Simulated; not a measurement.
# F6CrHg, PBE +U: a self-consistent calculation at fixed positions

Program: an electronic-structure code (development build), plane waves with its own PAW datasets. The cell is strained, with displaced atoms. It was generated, and needn't be a real material.

## Input

Lengths are in Å, energies in eV and positions fractional. Keys for the starting density, mixing and convergence are left out.

```yaml
crystal:
  lattice:
    - [5.140439, -0.054463, 0.018767]
    - [-2.617386, 4.457237, 0.026198]
    - [0.048846, -2.915236, 4.777578]
  atoms:
    - { symbol: F, position: [0.281349, 0.877571, 0.81527] }
    - { symbol: F, position: [0.935472, 0.151808, 0.78632] }
    - { symbol: F, position: [0.59134, 0.565788, 0.798865] }
    - { symbol: F, position: [0.787331, 0.200246, 0.198488] }
    - { symbol: F, position: [0.144489, 0.894682, 0.242961] }
    - { symbol: F, position: [0.396614, 0.4745, 0.228386] }
    - { symbol: Cr, position: [0.001647, 0.027599, 0.006357] }
    - { symbol: Hg, position: [0.517694, 0.022966, 0.505765] }
kpoints:
  mp_grid: { grid: [4, 5, 4], shift: [0.0, 0.5, 0.5] }
magnetization:
  spin_polarized: true
scf:
  occupations: { method: fermi_dirac, width: 0.1352 }
hamiltonian:
  pseudopotentials: { kind: paw }
  xc: pbe
  hubbard:
    projectors: all-electron-ortho-atomic
    sites: [{ species: Cr, l: d, u_eff: 5.73 }]
basis:
  ecutwfc: 420
```

## Result

- Free energy: -22035.7716 eV per cell, -2754.4714 eV per atom (its zero depends on the PAW datasets)
- Energy extrapolated to zero smearing: -22035.6488 eV per cell
- Valence electrons: 76
- k-points at the start of the run: 40
- Spin: collinear
- Total spin moment of the cell: about 2.1 μB

Electrons near each atom are the smooth valence density's integral over a sphere (radii in Å: F 0.96, Cr 1.40, Hg 1.40). The spheres may overlap, only waves up to 11 Å⁻¹ are summed, and the values aren't ionic charges. The spin moments are the program's own, from other spheres that don't overlap.

| Atom | Electrons | Spin moment, μB |
|---|---|---|
| F 1 | 6.63 | -0.13 |
| F 2 | 6.75 | -0.06 |
| F 3 | 6.64 | -0.12 |
| F 4 | 6.69 | -0.09 |
| F 5 | 6.70 | -0.08 |
| F 6 | 6.68 | -0.10 |
| Cr 7 | 14.42 | 2.10 |
| Hg 8 | 18.37 | -0.12 |

Eigenvalues of the Hubbard occupation matrices (spin up; spin down):

- Cr 7 3d: 0.28 0.29 0.89 0.93 0.94; 0.07 0.08 0.09 0.20 0.21

Long-wave Fourier components of the smooth valence density, as its integral over the cell times exp(-iG·r), in electrons:

| h k l | d, Å | Re | Im |
|---|---|---|---|
| 0 0 1 | 4.801 | 4.36 | -0.47 |
| 1 -1 0 | 4.286 | -2.12 | 2.73 |
| 1 0 0 | 4.229 | -4.83 | -1.34 |
| 0 1 -1 | 4.214 | 0.60 | -1.86 |
| 1 -1 1 | 3.806 | 22.0 | 3.99 |
| 0 1 0 | 3.800 | 27.4 | -5.15 |
| 1 0 -1 | 3.734 | 26.5 | 0.37 |
| 1 -1 -1 | 2.810 | 21.2 | 1.57 |
| 1 0 1 | 2.808 | 17.2 | -2.56 |
| 0 1 -2 | 2.772 | 23.3 | -1.84 |
| 1 -2 1 | 2.584 | 0.82 | 2.30 |
| 2 -1 0 | 2.570 | 2.87 | 2.09 |
| 1 1 -1 | 2.537 | 10.7 | -2.78 |
| 0 1 1 | 2.433 | -4.90 | 0.95 |

This state isn't known to be the ground state.
